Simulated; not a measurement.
# Ge4Au2Al4, PBE: a self-consistent calculation at fixed positions

Program: an electronic-structure code (development build), plane waves with its own PAW datasets. The cell is a known structure type with other elements put in, then strained and with its atoms displaced. It was generated, and needn't be a real material.

## Input

Lengths are in Å, energies in eV and positions fractional. Keys for the starting density, mixing and convergence are left out.

```yaml
crystal:
  lattice:
    - [5.190536, 0.013831, 0.004289]
    - [0.01103, 4.135218, -0.03006]
    - [0.005839, -0.051314, 7.014364]
  atoms:
    - { symbol: Ge, position: [0.212202, 0.464662, 0.783771] }
    - { symbol: Ge, position: [0.766119, 0.531287, 0.209033] }
    - { symbol: Au, position: [0.044235, 0.921579, 0.992853] }
    - { symbol: Au, position: [0.458618, 0.951086, 0.02373] }
    - { symbol: Al, position: [0.280257, 0.525363, 0.153636] }
    - { symbol: Al, position: [0.74285, 0.496659, 0.849188] }
    - { symbol: Al, position: [0.99053, 0.488082, 0.536562] }
    - { symbol: Al, position: [0.558192, 0.469979, 0.534934] }
    - { symbol: Ge, position: [0.276299, 0.984805, 0.339731] }
    - { symbol: Ge, position: [0.726562, 0.954922, 0.655189] }
kpoints:
  mp_grid: { grid: [4, 4, 3], shift: [0.0, 0.5, 0.0] }
magnetization:
  spin_polarized: false
scf:
  occupations: { method: fermi_dirac }
  lower_state_search: "off"
hamiltonian:
  pseudopotentials: { kind: paw }
  xc: pbe
basis:
  ecutwfc: 420
```

## Result

- Free energy: -45618.0532 eV per cell, -4561.8053 eV per atom (its zero depends on the PAW datasets)
- Energy extrapolated to zero smearing: -45617.9916 eV per cell
- Valence electrons: 106
- k-points at the start of the run: 24
- Spin: not polarised

Electrons near each atom are the smooth valence density's integral over a sphere (radii in Å: Ge 1.40, Au 1.40, Al 1.40). The spheres may overlap, only waves up to 11 Å⁻¹ are summed, and the values aren't ionic charges.

| Atom | Electrons |
|---|---|
| Ge 1 | 13.48 |
| Ge 2 | 13.19 |
| Au 3 | 18.66 |
| Au 4 | 18.71 |
| Al 5 | 3.15 |
| Al 6 | 2.79 |
| Al 7 | 2.85 |
| Al 8 | 2.77 |
| Ge 9 | 13.27 |
| Ge 10 | 13.37 |

Long-wave Fourier components of the smooth valence density, as its integral over the cell times exp(-iG·r), in electrons:

| h k l | d, Å | Re | Im |
|---|---|---|---|
| 0 0 1 | 7.014 | 24.3 | -0.85 |
| 1 0 0 | 5.191 | -0.04 | -7.32 |
| 1 0 1 | 4.176 | 2.90 | -3.44 |
| 1 0 -1 | 4.169 | 2.29 | -12.7 |
| 0 1 0 | 4.135 | 21.5 | 15.1 |
| 0 1 -1 | 3.585 | 5.70 | 10.9 |
| 0 1 1 | 3.539 | 12.0 | 6.03 |
| 0 0 2 | 3.507 | -0.51 | -4.74 |
| 1 1 0 | 3.243 | -10.4 | -5.91 |
| 1 -1 0 | 3.226 | -4.06 | -8.20 |
| 1 1 -1 | 2.955 | 35.6 | -1.35 |
| 1 -1 1 | 2.945 | -35.2 | -3.75 |
| 1 1 1 | 2.932 | -29.9 | -6.26 |
| 1 -1 -1 | 2.917 | 30.5 | -12.1 |

This state isn't known to be the ground state.
